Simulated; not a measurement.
# Au2Mn2P8, PBE: a self-consistent calculation at fixed positions

Program: an electronic-structure code (development build), plane waves with its own PAW datasets. The cell is a slab in vacuum. It was generated, and needn't be a real material.

## Input

Lengths are in Å, energies in eV and positions fractional. Keys for the starting density, mixing and convergence are left out.

```yaml
crystal:
  lattice:
    - [6.16502, 0.0, 0.0]
    - [-0.255761, 5.776943, 0.0]
    - [0.0, 0.0, 22.09628815]
  atoms:
    - { symbol: Au, position: [0.251889, 0.983685, 0.55751005], spin: 0.0 }
    - { symbol: Au, position: [0.750497, 0.9887, 0.44924879], spin: 0.0 }
    - { symbol: Mn, position: [0.25862, 0.51033, 0.39773191], spin: 4.5 }
    - { symbol: Mn, position: [0.766128, 0.48056, 0.59864875], spin: 4.5 }
    - { symbol: P, position: [0.929815, 0.199929, 0.53203819], spin: 0.0 }
    - { symbol: P, position: [0.574301, 0.798819, 0.53369418], spin: 0.0 }
    - { symbol: P, position: [0.068604, 0.774173, 0.46926496], spin: 0.0 }
    - { symbol: P, position: [0.439181, 0.209103, 0.4697409], spin: 0.0 }
    - { symbol: P, position: [0.407941, 0.237829, 0.61532001], spin: 0.0 }
    - { symbol: P, position: [0.125397, 0.734023, 0.61531373], spin: 0.0 }
    - { symbol: P, position: [0.610607, 0.744458, 0.38468], spin: 0.0 }
    - { symbol: P, position: [0.876571, 0.264519, 0.38682839], spin: 0.0 }
kpoints:
  mp_grid: { grid: [3, 3, 1], shift: [0.5, 0.5, 0.0] }
magnetization:
  spin_polarized: true
scf:
  occupations: { method: fermi_dirac }
hamiltonian:
  pseudopotentials: { kind: paw }
  xc: pbe
efield:
  axis: 3
  dipole_correction: true
  amplitude: -0.143
basis:
  ecutwfc: 420
```

## Result

- Free energy: -40128.9293 eV per cell, -3344.0774 eV per atom (its zero depends on the PAW datasets)
- Energy extrapolated to zero smearing: -40128.7991 eV per cell
- Valence electrons: 108
- k-points at the start of the run: 5
- Spin: collinear
- Total spin moment of the cell: about 6.9 μB

Electrons near each atom are the smooth valence density's integral over a sphere (radii in Å: Au 1.40, Mn 1.40, P 1.39). The spheres may overlap, only waves up to 11 Å⁻¹ are summed, and the values aren't ionic charges. The spin moments are the program's own, from other spheres that don't overlap.

| Atom | Electrons | Spin moment, μB |
|---|---|---|
| Au 1 | 18.64 | -0.01 |
| Au 2 | 18.58 | 0.00 |
| Mn 3 | 13.92 | 3.75 |
| Mn 4 | 13.96 | 3.67 |
| P 5 | 4.39 | -0.07 |
| P 6 | 4.43 | -0.02 |
| P 7 | 4.33 | -0.08 |
| P 8 | 4.29 | -0.04 |
| P 9 | 4.52 | -0.10 |
| P 10 | 4.74 | -0.10 |
| P 11 | 4.49 | -0.14 |
| P 12 | 4.33 | -0.09 |

Long-wave Fourier components of the smooth valence density, as its integral over the cell times exp(-iG·r), in electrons:

| h k l | d, Å | Re | Im |
|---|---|---|---|
| 0 0 1 | 22.096 | -93.4 | 0.72 |
| 0 0 2 | 11.048 | 56.5 | -1.32 |
| 0 0 3 | 7.365 | -13.8 | 1.67 |
| 1 0 0 | 6.159 | -0.28 | 0.64 |
| 1 0 1 | 5.933 | 0.89 | -0.03 |
| 1 0 -1 | 5.933 | -0.60 | -1.90 |
| 0 1 0 | 5.777 | 9.46 | 2.18 |
| 0 1 1 | 5.589 | -11.2 | -0.75 |
| 0 1 -1 | 5.589 | -13.7 | -3.40 |
| 0 0 4 | 5.524 | -18.6 | -1.63 |
| 1 0 2 | 5.380 | -2.28 | 0.29 |
| 1 0 -2 | 5.380 | 2.52 | 3.22 |
| 0 1 2 | 5.119 | 17.7 | -0.14 |
| 0 1 -2 | 5.119 | 21.5 | 3.69 |

This state isn't known to be the ground state.
